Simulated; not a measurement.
# Be2Pd2, r2SCAN0: a self-consistent calculation at fixed positions

Program: an electronic-structure code (development build), plane waves with its own PAW datasets. The cell is strained, with displaced atoms. It was generated, and needn't be a real material.

## Input

Lengths are in Å, energies in eV and positions fractional. Keys for the starting density, mixing and convergence are left out.

```yaml
crystal:
  lattice:
    - [5.595064, 0.002629, -0.032658]
    - [0.001315, 2.84395, 0.00052]
    - [-0.016329, 0.00052, 2.794282]
  atoms:
    - { symbol: Be, position: [0.008496, 0.017952, 0.929922] }
    - { symbol: Be, position: [0.50506, 0.963096, 0.030627] }
    - { symbol: Pd, position: [0.259491, 0.436908, 0.471867], spin: 1.0 }
    - { symbol: Pd, position: [0.742581, 0.450844, 0.490752], spin: 1.0 }
kpoints:
  mp_grid: { grid: [3, 6, 6], shift: [0, 0, 0] }
magnetization:
  spin_polarized: true
scf:
  occupations: { method: fermi_dirac }
hamiltonian:
  pseudopotentials: { kind: paw }
  xc: r2scan0
basis:
  ecutwfc: 500
```

## Result

- Free energy: -14158.1760 eV per cell, -3539.5440 eV per atom (its zero depends on the PAW datasets)
- Energy extrapolated to zero smearing: -14158.1712 eV per cell
- Valence electrons: 40
- k-points at the start of the run: 56
- Spin: collinear
- Total spin moment of the cell: about 0.0 μB

Electrons near each atom are the smooth valence density's integral over a sphere (radii in Å: Be 1.31, Pd 1.40). The spheres may overlap, only waves up to 11 Å⁻¹ are summed, and the values aren't ionic charges. The spin moments are the program's own, from other spheres that don't overlap.

| Atom | Electrons | Spin moment, μB |
|---|---|---|
| Be 1 | 2.15 | 0.00 |
| Be 2 | 2.28 | 0.00 |
| Pd 3 | 17.68 | 0.00 |
| Pd 4 | 17.67 | 0.01 |

Long-wave Fourier components of the smooth valence density, as its integral over the cell times exp(-iG·r), in electrons:

| h k l | d, Å | Re | Im |
|---|---|---|---|
| 1 0 0 | 5.595 | -1.68 | -0.02 |
| 0 1 0 | 2.844 | -20.0 | -7.71 |
| 2 0 0 | 2.797 | -21.0 | 0.20 |
| 0 0 1 | 2.794 | -21.0 | -2.48 |
| 1 1 0 | 2.536 | 0.16 | -0.06 |
| 1 -1 0 | 2.534 | 1.81 | -0.57 |
| 1 0 -1 | 2.511 | 2.16 | -0.48 |
| 1 0 1 | 2.488 | -0.15 | 0.17 |
| 2 1 0 | 1.995 | 13.8 | 4.86 |
| 0 1 1 | 1.994 | 13.0 | 6.59 |
| 2 -1 0 | 1.993 | 13.6 | -5.17 |
| 0 1 -1 | 1.993 | 14.2 | 3.40 |
| 2 0 -1 | 1.989 | 14.3 | -1.88 |
| 2 0 1 | 1.966 | 14.3 | 1.49 |

This state isn't known to be the ground state.
